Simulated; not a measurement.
# Si2Ca2I2, HSE06: a self-consistent calculation at fixed positions

Program: an electronic-structure code (development build), plane waves with its own PAW datasets. The cell is a known structure type with other elements put in, at an estimated volume. It was generated, and needn't be a real material.

## Input

Lengths are in Å, energies in eV and positions fractional. Keys for the starting density, mixing and convergence are left out.

```yaml
crystal:
  lattice:
    - [4.828547, 0.0, 0.0]
    - [0.0, 4.828547, 0.0]
    - [0.0, 0.0, 8.272556]
  atoms:
    - { symbol: Si, position: [0.0, 0.5, 0.706] }
    - { symbol: Si, position: [0.5, 0.0, 0.294] }
    - { symbol: Ca, position: [0.0, 0.5, 0.169] }
    - { symbol: Ca, position: [0.5, 0.0, 0.831] }
    - { symbol: I, position: [0.0, 0.0, 0.0] }
    - { symbol: I, position: [0.5, 0.5, 0.0] }
kpoints:
  mp_grid: { grid: [2, 2, 1], shift: [0, 0, 0] }
magnetization:
  spin_polarized: false
scf:
  occupations: { method: fermi_dirac, width: 0.1286 }
hamiltonian:
  pseudopotentials: { kind: paw }
  xc: hse06
basis:
  ecutwfc: 420
```

## Result

The hybrid ran on the mesh above. Its free energy and density were then corrected to a 4×4×2 mesh, by adding the change that a PBE run showed between the two meshes.

- Free energy: -19938.3855 eV per cell, -3323.0643 eV per atom (its zero depends on the PAW datasets)
- Valence electrons: 62
- k-points at the start of the run: 3
- Spin: not polarised

Electrons near each atom are the smooth valence density's integral over a sphere (radii in Å: Si 1.40, Ca 1.40, I 1.40). The spheres may overlap, only waves up to 11 Å⁻¹ are summed, and the values aren't ionic charges.

| Atom | Electrons |
|---|---|
| Si 1 | 2.67 |
| Si 2 | 2.67 |
| Ca 3 | 8.63 |
| Ca 4 | 8.63 |
| I 5 | 15.37 |
| I 6 | 15.37 |

Long-wave Fourier components of the smooth valence density, as its integral over the cell times exp(-iG·r), in electrons:

| h k l | d, Å | Re | Im |
|---|---|---|---|
| 0 0 1 | 8.273 | 38.2 | 0.00 |
| 0 1 1 | 4.170 | 0.00 | 8.36 |
| 0 1 -1 | 4.170 | 0.00 | -8.36 |
| 1 0 1 | 4.170 | 0.00 | -8.36 |
| 1 0 -1 | 4.170 | 0.00 | 8.36 |
| 0 0 2 | 4.136 | 14.7 | 0.00 |
| 1 1 0 | 3.414 | 7.64 | 0.00 |
| 1 -1 0 | 3.414 | 7.64 | 0.00 |
| 1 1 1 | 3.156 | 15.9 | 0.00 |
| 1 1 -1 | 3.156 | 15.9 | 0.00 |
| 1 -1 1 | 3.156 | 15.9 | 0.00 |
| 1 -1 -1 | 3.156 | 15.9 | 0.00 |
| 0 1 2 | 3.141 | 0.00 | 11.1 |
| 0 1 -2 | 3.141 | 0.00 | -11.1 |

This state isn't known to be the ground state.
